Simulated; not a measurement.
# Ag2Rh2As2, r2SCAN with spin-orbit coupling: a self-consistent calculation at fixed positions

Program: an electronic-structure code (development build), plane waves with its own PAW datasets. The cell is a known structure type with other elements put in, then strained and with its atoms displaced. It was generated, and needn't be a real material.

## Input

Lengths are in Å, energies in eV and positions fractional. Keys for the starting density, mixing and convergence are left out.

```yaml
crystal:
  lattice:
    - [3.841608, 0.109711, 0.022464]
    - [0.109711, 3.711573, 0.018661]
    - [0.038965, 0.032368, 6.229625]
  atoms:
    - { symbol: Ag, position: [0.817246, 0.25689, 0.019021] }
    - { symbol: Ag, position: [0.308365, 0.83836, 0.99468] }
    - { symbol: Rh, position: [0.236596, 0.299941, 0.332577], spin: 1, spin_axis: [0.00625, 0.0052, 0.99997] }
    - { symbol: Rh, position: [0.747683, 0.794354, 0.643581], spin: 1, spin_axis: [0.00625, 0.0052, 0.99997] }
    - { symbol: As, position: [0.302273, 0.281552, 0.767533] }
    - { symbol: As, position: [0.754057, 0.714347, 0.233695] }
kpoints:
  mp_grid: { grid: [5, 5, 3], shift: [0.0, 0.5, 0.0] }
magnetization:
  noncollinear: true
  spin_orbit: true
scf:
  occupations: { method: cold, width: 0.0246 }
hamiltonian:
  pseudopotentials: { kind: paw_fr }
  xc: r2scan
basis:
  ecutwfc: 500
```

## Result

- Free energy: -37727.2478 eV per cell, -6287.8746 eV per atom (its zero depends on the PAW datasets)
- Energy extrapolated to zero smearing: -37727.2477 eV per cell
- Valence electrons: 102
- k-points at the start of the run: 75
- Spin: spinor wavefunctions, with every site's spin moment under 0.01 μB

Electrons near each atom are the smooth valence density's integral over a sphere (radii in Å: Ag 1.40, Rh 1.40, As 1.40). The spheres may overlap, only waves up to 11 Å⁻¹ are summed, and the values aren't ionic charges.

| Atom | Electrons |
|---|---|
| Ag 1 | 19.03 |
| Ag 2 | 19.01 |
| Rh 3 | 16.31 |
| Rh 4 | 16.19 |
| As 5 | 14.72 |
| As 6 | 14.90 |

Long-wave Fourier components of the smooth valence density, as its integral over the cell times exp(-iG·r), in electrons:

| h k l | d, Å | Re | Im |
|---|---|---|---|
| 0 0 1 | 6.229 | 19.9 | -2.74 |
| 1 0 0 | 3.837 | -1.79 | 0.33 |
| 0 1 0 | 3.707 | 1.76 | -2.08 |
| 1 0 1 | 3.284 | 3.31 | -7.35 |
| 1 0 -1 | 3.250 | -3.43 | 3.64 |
| 0 1 1 | 3.199 | 6.22 | 2.66 |
| 0 1 -1 | 3.172 | 5.20 | -9.42 |
| 0 0 2 | 3.115 | -2.90 | -3.32 |
| 1 1 0 | 2.747 | -19.1 | -6.98 |
| 1 -1 0 | 2.592 | 13.9 | 5.05 |
| 1 1 1 | 2.528 | 17.8 | -14.9 |
| 1 1 -1 | 2.499 | 30.5 | -16.5 |
| 1 0 2 | 2.432 | 25.0 | 0.35 |
| 1 0 -2 | 2.404 | -19.7 | 2.57 |

This state isn't known to be the ground state.
